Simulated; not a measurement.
# Se2O6Pb2, r2SCAN: a self-consistent calculation at fixed positions

Program: an electronic-structure code (development build), plane waves with its own PAW datasets. The cell matches entry 1526029 of the Crystallography Open Database, at 1.016 times its volume per atom.

## Input

Lengths are in Å, energies in eV and positions fractional. Keys for the starting density, mixing and convergence are left out.

```yaml
crystal:
  lattice:
    - [6.94764851, 0.0, 0.0]
    - [0.0, 5.50985729, 0.0]
    - [-1.75940401, 0.0, 4.17933735]
  atoms:
    - { symbol: Se, position: [0.3381, 0.75, 0.9247] }
    - { symbol: Se, position: [0.6619, 0.25, 0.0753] }
    - { symbol: O, position: [0.8283, 0.0297, 0.1319] }
    - { symbol: O, position: [0.1717, 0.5297, 0.8681] }
    - { symbol: O, position: [0.1717, 0.9703, 0.8681] }
    - { symbol: O, position: [0.8283, 0.4703, 0.1319] }
    - { symbol: Pb, position: [0.1979, 0.25, 0.3381] }
    - { symbol: Pb, position: [0.8021, 0.75, 0.6619] }
    - { symbol: O, position: [0.6221, 0.25, 0.439] }
    - { symbol: O, position: [0.3779, 0.75, 0.561] }
kpoints:
  mp_grid: { grid: [3, 3, 4], shift: [0.5, 0.0, 0.5] }
magnetization:
  spin_polarized: false
scf:
  occupations: { method: cold, width: 0.013 }
  lower_state_search: "off"
hamiltonian:
  pseudopotentials: { kind: paw }
  xc: r2scan
basis:
  ecutwfc: 500
```

## Result

- Free energy: -38204.3187 eV per cell, -3820.4319 eV per atom (its zero depends on the PAW datasets)
- Energy extrapolated to zero smearing: -38204.3187 eV per cell
- Valence electrons: 96
- k-points at the start of the run: 12
- Spin: not polarised

Electrons near each atom are the smooth valence density's integral over a sphere (radii in Å: Se 1.40, O 0.95, Pb 1.40). The spheres may overlap, only waves up to 11 Å⁻¹ are summed, and the values aren't ionic charges.

| Atom | Electrons |
|---|---|
| Se 1 | 17.19 |
| Se 2 | 17.19 |
| O 3 | 5.86 |
| O 4 | 5.86 |
| O 5 | 5.86 |
| O 6 | 5.86 |
| Pb 7 | 11.71 |
| Pb 8 | 11.71 |
| O 9 | 5.67 |
| O 10 | 5.67 |

Long-wave Fourier components of the smooth valence density, as its integral over the cell times exp(-iG·r), in electrons:

| h k l | d, Å | Re | Im |
|---|---|---|---|
| 1 0 0 | 6.403 | -4.98 | 0.00 |
| 1 0 -1 | 4.358 | -11.8 | 0.00 |
| 0 0 1 | 4.179 | 16.5 | 0.00 |
| 1 1 0 | 4.176 | 13.7 | 0.00 |
| 1 -1 0 | 4.176 | -13.7 | 0.00 |
| 1 1 -1 | 3.418 | 19.3 | 0.00 |
| 1 -1 -1 | 3.418 | -19.3 | 0.00 |
| 0 1 1 | 3.330 | -30.2 | 0.00 |
| 0 1 -1 | 3.330 | 30.2 | 0.00 |
| 2 0 -1 | 3.214 | -0.27 | 0.00 |
| 2 0 0 | 3.202 | -32.2 | 0.00 |
| 1 0 1 | 3.006 | 9.37 | 0.00 |
| 2 1 -1 | 2.776 | -16.5 | 0.00 |
| 2 -1 -1 | 2.776 | 16.5 | 0.00 |

This state isn't known to be the ground state.
